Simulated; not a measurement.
# PdHf2, a composed functional +U: a self-consistent calculation at fixed positions

Program: an electronic-structure code (development build), plane waves with its own PAW datasets. The cell matches entry 1522586 of the Crystallography Open Database, at 0.998 times its volume per atom.

## Input

Lengths are in Å, energies in eV and positions fractional. Keys for the starting density, mixing and convergence are left out.

```yaml
crystal:
  lattice:
    - [0.0, 3.248483, 0.0]
    - [3.248483, 0.0, 0.0]
    - [1.624241, 1.624241, -5.526218]
  atoms:
    - { symbol: Pd, position: [0.0, 0.0, 0.0] }
    - { symbol: Hf, position: [0.33, 0.33, 0.34] }
    - { symbol: Hf, position: [0.67, 0.67, 0.66] }
kpoints:
  mp_grid: { grid: [6, 6, 3], shift: [0.0, 0.0, 0.0] }
magnetization:
  spin_polarized: false
scf:
  occupations: { method: fermi_dirac }
  lower_state_search: "off"
hamiltonian:
  pseudopotentials: { kind: paw }
  xc: { exchange: slater, correlation: lyp }
  hubbard:
    projectors: all-electron-ortho-atomic
    sites: [{ species: Pd, l: d, u_eff: 3.37 }]
basis:
  ecutwfc: 420
```

## Result

- Free energy: -37552.5510 eV per cell, -12517.5170 eV per atom (its zero depends on the PAW datasets)
- Energy extrapolated to zero smearing: -37552.5154 eV per cell
- Valence electrons: 70
- k-points at the start of the run: 34
- Spin: not polarised

Electrons near each atom are the smooth valence density's integral over a sphere (radii in Å: Pd 1.40, Hf 1.40). The spheres may overlap, only waves up to 11 Å⁻¹ are summed, and the values aren't ionic charges.

| Atom | Electrons |
|---|---|
| Pd 1 | 17.35 |
| Hf 2 | 24.09 |
| Hf 3 | 24.09 |

Eigenvalues of the Hubbard occupation matrices (for one spin):

- Pd 1 4d: 0.93 0.93 0.93 0.94 0.94

Long-wave Fourier components of the smooth valence density, as its integral over the cell times exp(-iG·r), in electrons:

| h k l | d, Å | Re | Im |
|---|---|---|---|
| 0 0 1 | 5.526 | -8.66 | 0.00 |
| 0 1 1 | 3.117 | -5.08 | 0.00 |
| 1 0 1 | 3.117 | -5.08 | 0.00 |
| 0 1 0 | 3.117 | -5.08 | 0.00 |
| 1 0 0 | 3.117 | -5.08 | 0.00 |
| 0 0 2 | 2.763 | -2.95 | 0.00 |
| 0 1 2 | 2.437 | 39.1 | 0.00 |
| 0 1 -1 | 2.437 | 39.1 | 0.00 |
| 1 0 2 | 2.437 | 39.1 | 0.00 |
| 1 0 -1 | 2.437 | 39.1 | 0.00 |
| 1 1 1 | 2.297 | 36.9 | 0.00 |
| 1 -1 0 | 2.297 | 36.9 | 0.00 |
| 1 1 0 | 2.121 | -5.79 | 0.00 |
| 1 1 2 | 2.121 | -5.79 | 0.00 |

This state isn't known to be the ground state.
